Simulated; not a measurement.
# Ce2WTe8, PBE: a self-consistent calculation at fixed positions

Program: an electronic-structure code (development build), plane waves with its own PAW datasets. The cell is a crystal's, with a point defect. It was generated, and needn't be a real material.

## Input

Lengths are in Å, energies in eV and positions fractional. Keys for the starting density, mixing and convergence are left out.

```yaml
crystal:
  lattice:
    - [6.8989, 0.095644, -0.003786]
    - [0.095644, 6.699463, -0.11988]
    - [-0.004787, -0.151605, 8.560671]
  atoms:
    - { symbol: Ce, position: [0.239067, 0.242277, 0.498777] }
    - { symbol: Ce, position: [0.749426, 0.746797, 0.50347] }
    - { symbol: W, position: [0.741704, 0.744464, 0.995287] }
    - { symbol: Te, position: [0.601456, 0.107538, 0.292095] }
    - { symbol: Te, position: [0.394659, 0.607506, 0.281208] }
    - { symbol: Te, position: [0.893327, 0.398072, 0.287083] }
    - { symbol: Te, position: [0.104572, 0.882862, 0.285631] }
    - { symbol: Te, position: [0.617158, 0.388475, 0.709892] }
    - { symbol: Te, position: [0.392585, 0.896802, 0.714109] }
    - { symbol: Te, position: [0.88728, 0.103538, 0.708122] }
    - { symbol: Te, position: [0.109938, 0.593125, 0.716812] }
kpoints:
  mp_grid: { grid: [3, 3, 2], shift: [0.5, 0.5, 0.0] }
magnetization:
  spin_polarized: false
scf:
  occupations: { method: fermi_dirac }
  lower_state_search: "off"
hamiltonian:
  pseudopotentials: { kind: paw }
  xc: pbe
basis:
  ecutwfc: 420
```

## Result

- Free energy: -79375.2042 eV per cell, -7215.9277 eV per atom (its zero depends on the PAW datasets)
- Energy extrapolated to zero smearing: -79374.8135 eV per cell
- Valence electrons: 166
- k-points at the start of the run: 10
- Spin: not polarised

Electrons near each atom are the smooth valence density's integral over a sphere (radii in Å: Ce 1.40, W 1.40, Te 1.40). The spheres may overlap, only waves up to 11 Å⁻¹ are summed, and the values aren't ionic charges.

| Atom | Electrons |
|---|---|
| Ce 1 | 9.34 |
| Ce 2 | 9.34 |
| W 3 | 11.71 |
| Te 4 | 14.07 |
| Te 5 | 14.08 |
| Te 6 | 14.09 |
| Te 7 | 14.11 |
| Te 8 | 14.11 |
| Te 9 | 14.07 |
| Te 10 | 14.15 |
| Te 11 | 14.08 |

Long-wave Fourier components of the smooth valence density, as its integral over the cell times exp(-iG·r), in electrons:

| h k l | d, Å | Re | Im |
|---|---|---|---|
| 0 0 1 | 8.557 | -35.4 | 0.43 |
| 1 0 0 | 6.897 | -0.12 | 12.8 |
| 0 1 0 | 6.694 | -1.07 | 11.7 |
| 1 0 -1 | 5.371 | 0.40 | 9.21 |
| 1 0 1 | 5.369 | -2.45 | 9.80 |
| 0 1 -1 | 5.366 | -2.88 | 11.5 |
| 0 1 1 | 5.184 | 0.21 | 12.8 |
| 1 1 0 | 4.872 | 10.9 | -1.11 |
| 1 -1 0 | 4.737 | -14.6 | 0.05 |
| 1 1 -1 | 4.283 | -4.18 | 0.76 |
| 0 0 2 | 4.278 | -60.9 | -0.29 |
| 1 -1 1 | 4.189 | 2.92 | -0.12 |
| 1 1 1 | 4.187 | -3.17 | -1.19 |
| 1 -1 -1 | 4.101 | 6.14 | 0.91 |

This state isn't known to be the ground state.
